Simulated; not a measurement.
# Ba2Pd4S4, PBE: a self-consistent calculation at fixed positions

Program: an electronic-structure code (development build), plane waves with its own PAW datasets. The cell is a known structure type with other elements put in, at an estimated volume. It was generated, and needn't be a real material.

## Input

Lengths are in Å, energies in eV and positions fractional. Keys for the starting density, mixing and convergence are left out.

```yaml
crystal:
  lattice:
    - [0.0, 6.208188, 0.0]
    - [6.208188, 0.0, 0.0]
    - [3.104094, 3.104094, -6.211958]
  atoms:
    - { symbol: Ba, position: [0.375, 0.625, 0.75] }
    - { symbol: Ba, position: [0.625, 0.375, 0.25] }
    - { symbol: Pd, position: [0.0, 0.5, 0.5] }
    - { symbol: Pd, position: [0.5, 0.0, 0.0] }
    - { symbol: Pd, position: [0.0, 0.0, 0.5] }
    - { symbol: Pd, position: [0.0, 0.0, 0.0] }
    - { symbol: S, position: [0.1303, 0.3803, 0.2394] }
    - { symbol: S, position: [0.3803, 0.1303, 0.7394] }
    - { symbol: S, position: [0.8697, 0.6197, 0.7606] }
    - { symbol: S, position: [0.6197, 0.8697, 0.2606] }
kpoints:
  mp_grid: { grid: [3, 3, 3], shift: [0.0, 0.0, 0.0] }
magnetization:
  spin_polarized: false
scf:
  occupations: { method: fermi_dirac, width: 0.1096 }
  lower_state_search: "off"
hamiltonian:
  pseudopotentials: { kind: paw }
  xc: pbe
basis:
  ecutwfc: 420
```

## Result

- Free energy: -43406.3145 eV per cell, -4340.6314 eV per atom (its zero depends on the PAW datasets)
- Energy extrapolated to zero smearing: -43406.1821 eV per cell
- Valence electrons: 116
- k-points at the start of the run: 6
- Spin: not polarised

Electrons near each atom are the smooth valence density's integral over a sphere (radii in Å: Ba 1.40, Pd 1.40, S 1.32). The spheres may overlap, only waves up to 11 Å⁻¹ are summed, and the values aren't ionic charges.

| Atom | Electrons |
|---|---|
| Ba 1 | 7.40 |
| Ba 2 | 7.40 |
| Pd 3 | 17.31 |
| Pd 4 | 17.31 |
| Pd 5 | 17.31 |
| Pd 6 | 17.31 |
| S 7 | 5.57 |
| S 8 | 5.57 |
| S 9 | 5.57 |
| S 10 | 5.57 |

Long-wave Fourier components of the smooth valence density, as its integral over the cell times exp(-iG·r), in electrons:

| h k l | d, Å | Re | Im |
|---|---|---|---|
| 0 1 0 | 5.553 | 21.1 | 0.00 |
| 0 1 1 | 5.553 | 21.1 | 0.00 |
| 1 0 0 | 5.553 | 21.1 | 0.00 |
| 1 0 1 | 5.553 | -21.1 | 0.00 |
| 1 1 0 | 3.585 | -4.46 | 0.00 |
| 1 1 2 | 3.585 | 4.46 | 0.00 |
| 1 -1 1 | 3.585 | 4.46 | 0.00 |
| 1 -1 -1 | 3.585 | -4.46 | 0.00 |
| 0 1 2 | 3.445 | 30.7 | 0.00 |
| 0 1 -1 | 3.445 | 30.7 | 0.00 |
| 1 0 2 | 3.445 | 30.7 | 0.00 |
| 1 0 -1 | 3.445 | -30.7 | 0.00 |
| 0 0 2 | 3.106 | 29.2 | 0.00 |
| 0 2 1 | 3.104 | 18.4 | 0.00 |

This state isn't known to be the ground state.
